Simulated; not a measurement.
# NdP2Ni2, r2SCAN: a self-consistent calculation at fixed positions

Program: an electronic-structure code (development build), plane waves with its own PAW datasets. The cell matches entry 1540175 of the Crystallography Open Database, at 0.966 times its volume per atom.

## Input

Lengths are in Å, energies in eV and positions fractional. Keys for the starting density, mixing and convergence are left out.

```yaml
crystal:
  lattice:
    - [-1.94840737, 1.94840737, 4.67627654]
    - [1.94840737, -1.94840737, 4.67627654]
    - [1.94840737, 1.94840737, -4.67627654]
  atoms:
    - { symbol: Nd, position: [0.0, 0.0, 0.0] }
    - { symbol: P, position: [0.375, 0.375, 0.0] }
    - { symbol: P, position: [0.625, 0.625, 0.0] }
    - { symbol: Ni, position: [0.75, 0.25, 0.5] }
    - { symbol: Ni, position: [0.25, 0.75, 0.5] }
kpoints:
  mp_grid: { grid: [5, 5, 6], shift: [0.0, 0.0, 0.5] }
magnetization:
  spin_polarized: true
scf:
  occupations: { method: fermi_dirac }
hamiltonian:
  pseudopotentials: { kind: paw }
  xc: r2scan
basis:
  ecutwfc: 500
```

## Result

- Free energy: -20559.5417 eV per cell, -4111.9083 eV per atom (its zero depends on the PAW datasets)
- Energy extrapolated to zero smearing: -20559.5125 eV per cell
- Valence electrons: 60
- k-points at the start of the run: 45
- Spin: collinear
- Total spin moment of the cell: about 3.1 μB

Electrons near each atom are the smooth valence density's integral over a sphere (radii in Å: Nd 1.40, P 1.39, Ni 1.38). The spheres may overlap, only waves up to 11 Å⁻¹ are summed, and the values aren't ionic charges. The spin moments are the program's own, from other spheres that don't overlap.

| Atom | Electrons | Spin moment, μB |
|---|---|---|
| Nd 1 | 11.65 | 3.06 |
| P 2 | 5.06 | -0.02 |
| P 3 | 5.06 | -0.02 |
| Ni 4 | 18.25 | -0.04 |
| Ni 5 | 18.25 | -0.04 |

Long-wave Fourier components of the smooth valence density, as its integral over the cell times exp(-iG·r), in electrons:

| h k l | d, Å | Re | Im |
|---|---|---|---|
| 1 1 -1 | 4.676 | -21.9 | 0.00 |
| 0 1 -1 | 3.597 | 4.55 | 0.00 |
| 0 1 0 | 3.597 | 4.55 | 0.00 |
| 1 0 0 | 3.597 | 4.55 | 0.00 |
| 1 0 -1 | 3.597 | 4.55 | 0.00 |
| 0 0 1 | 2.756 | -17.5 | 0.00 |
| 1 -1 0 | 2.756 | -17.5 | 0.00 |
| 1 2 -2 | 2.434 | 6.17 | 0.00 |
| 1 2 -1 | 2.434 | 6.17 | 0.00 |
| 2 1 -1 | 2.434 | 6.17 | 0.00 |
| 2 1 -2 | 2.434 | 6.17 | 0.00 |
| 0 2 -1 | 2.374 | 28.4 | 0.00 |
| 1 1 0 | 2.374 | 28.4 | 0.00 |
| 1 1 -2 | 2.374 | 28.4 | 0.00 |

This state isn't known to be the ground state. An open f shell has many self-consistent states, and a run often ends in a higher one.
